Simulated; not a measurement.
# NdTa3, a composed functional +U: a self-consistent calculation at fixed positions

Program: an electronic-structure code (development build), plane waves with its own PAW datasets. The cell is a known structure type with other elements put in, at an estimated volume. It was generated, and needn't be a real material.

## Input

Lengths are in Å, energies in eV and positions fractional. Keys for the starting density, mixing and convergence are left out.

```yaml
crystal:
  lattice:
    - [0.0, 4.19233, 0.0]
    - [4.19233, 0.0, 0.0]
    - [2.096165, 2.096165, -4.32404]
  symmetry: { detect: false, time_reversal: true }
  atoms:
    - { symbol: Nd, position: [0.0, 0.0, 0.0] }
    - { symbol: Ta, position: [0.75, 0.25, 0.5] }
    - { symbol: Ta, position: [0.25, 0.75, 0.5] }
    - { symbol: Ta, position: [0.5, 0.5, 0.0] }
kpoints:
  mp_grid: { grid: [5, 5, 4], shift: [0.0, 0.0, 0.5] }
magnetization:
  spin_polarized: false
scf:
  occupations: { method: fermi_dirac }
hamiltonian:
  pseudopotentials: { kind: paw }
  xc:
    exchange: { pbe: { weight: 1.0, kappa: 0.822, mu: 0.1402 } }
    correlation: lyp
  hubbard:
    projectors: all-electron-ortho-atomic
    sites: [{ species: Nd, l: f, u: 6.17, j: 0.96 }]
basis:
  ecutwfc: 420
```

## Result

- Free energy: -36645.1167 eV per cell, -9161.2792 eV per atom (its zero depends on the PAW datasets)
- Energy extrapolated to zero smearing: -36645.0315 eV per cell
- Valence electrons: 53
- k-points at the start of the run: 50
- Spin: not polarised

Electrons near each atom are the smooth valence density's integral over a sphere (radii in Å: Nd 1.40, Ta 1.40). The spheres may overlap, only waves up to 11 Å⁻¹ are summed, and the values aren't ionic charges.

| Atom | Electrons |
|---|---|
| Nd 1 | 12.11 |
| Ta 2 | 11.37 |
| Ta 3 | 11.37 |
| Ta 4 | 11.35 |

Eigenvalues of the Hubbard occupation matrices (for one spin):

- Nd 1 4f: 0.01 0.01 0.01 0.03 0.03 0.70 0.93

Long-wave Fourier components of the smooth valence density, as its integral over the cell times exp(-iG·r), in electrons:

| h k l | d, Å | Re | Im |
|---|---|---|---|
| 0 0 1 | 4.324 | 0.32 | 0.00 |
| 0 1 0 | 3.772 | 0.19 | 0.00 |
| 0 1 1 | 3.772 | 0.19 | 0.00 |
| 1 0 0 | 3.772 | 0.17 | 0.00 |
| 1 0 1 | 3.772 | 0.17 | 0.00 |
| 1 1 1 | 2.964 | -0.02 | 0.00 |
| 1 -1 0 | 2.964 | -0.03 | 0.00 |
| 1 1 0 | 2.445 | 19.6 | 0.00 |
| 1 1 2 | 2.445 | 19.6 | 0.00 |
| 1 -1 1 | 2.445 | 19.6 | 0.00 |
| 1 -1 -1 | 2.445 | 19.6 | 0.00 |
| 0 1 2 | 2.375 | -0.04 | 0.00 |
| 0 1 -1 | 2.375 | -0.07 | 0.00 |
| 1 0 2 | 2.375 | -0.11 | 0.00 |

This state isn't known to be the ground state.
